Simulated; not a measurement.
# Ni2I4, a composed functional: a self-consistent calculation at fixed positions

Program: an electronic-structure code (development build), plane waves with its own PAW datasets. The cell is strained, with displaced atoms. It was generated, and needn't be a real material.

## Input

Lengths are in Å, energies in eV and positions fractional. Keys for the starting density, mixing and convergence are left out.

```yaml
crystal:
  lattice:
    - [5.911945, 3.297353, -0.142156]
    - [-1.928853, 3.224962, -0.078133]
    - [-2.003528, 0.88031, 6.434149]
  atoms:
    - { symbol: Ni, position: [0.991964, 0.973107, 0.996141] }
    - { symbol: Ni, position: [0.45915, 0.461251, 0.986399] }
    - { symbol: I, position: [0.132233, 0.648444, 0.762273] }
    - { symbol: I, position: [0.59952, 0.149089, 0.779114] }
    - { symbol: I, position: [0.378796, 0.81419, 0.266636] }
    - { symbol: I, position: [0.880139, 0.40452, 0.220167] }
kpoints:
  mp_grid: { grid: [3, 5, 3], shift: [0.5, 0.0, 0.5] }
magnetization:
  spin_polarized: false
scf:
  occupations: { method: fermi_dirac }
  lower_state_search: "off"
hamiltonian:
  pseudopotentials: { kind: paw }
  xc: { exchange: r2scan, correlation: pbe }
basis:
  ecutwfc: 500
```

## Result

- Free energy: -41799.6446 eV per cell, -6966.6074 eV per atom (its zero depends on the PAW datasets)
- Energy extrapolated to zero smearing: -41799.5130 eV per cell
- Valence electrons: 104
- k-points at the start of the run: 23
- Spin: not polarised

Electrons near each atom are the smooth valence density's integral over a sphere (radii in Å: Ni 1.38, I 1.40). The spheres may overlap, only waves up to 11 Å⁻¹ are summed, and the values aren't ionic charges.

| Atom | Electrons |
|---|---|
| Ni 1 | 17.44 |
| Ni 2 | 17.62 |
| I 3 | 15.17 |
| I 4 | 15.16 |
| I 5 | 15.08 |
| I 6 | 15.12 |

Long-wave Fourier components of the smooth valence density, as its integral over the cell times exp(-iG·r), in electrons:

| h k l | d, Å | Re | Im |
|---|---|---|---|
| 1 0 0 | 6.612 | -1.46 | -5.81 |
| 0 0 1 | 6.441 | 38.5 | 1.85 |
| 1 0 -1 | 5.202 | -0.17 | 2.86 |
| 1 0 1 | 4.188 | 4.14 | -2.40 |
| 0 1 0 | 3.645 | -4.89 | 3.04 |
| 0 1 1 | 3.564 | 3.05 | -0.48 |
| 2 0 0 | 3.306 | 30.1 | 8.95 |
| 1 -1 -1 | 3.270 | 17.4 | -4.02 |
| 2 0 -1 | 3.235 | -14.5 | 3.97 |
| 1 1 0 | 3.224 | 29.4 | 10.5 |
| 0 0 2 | 3.220 | -13.1 | 6.89 |
| 1 0 -2 | 3.174 | -1.83 | 7.61 |
| 1 -1 0 | 3.161 | -12.9 | -3.24 |
| 1 1 1 | 3.019 | -15.1 | 13.1 |

This state isn't known to be the ground state.
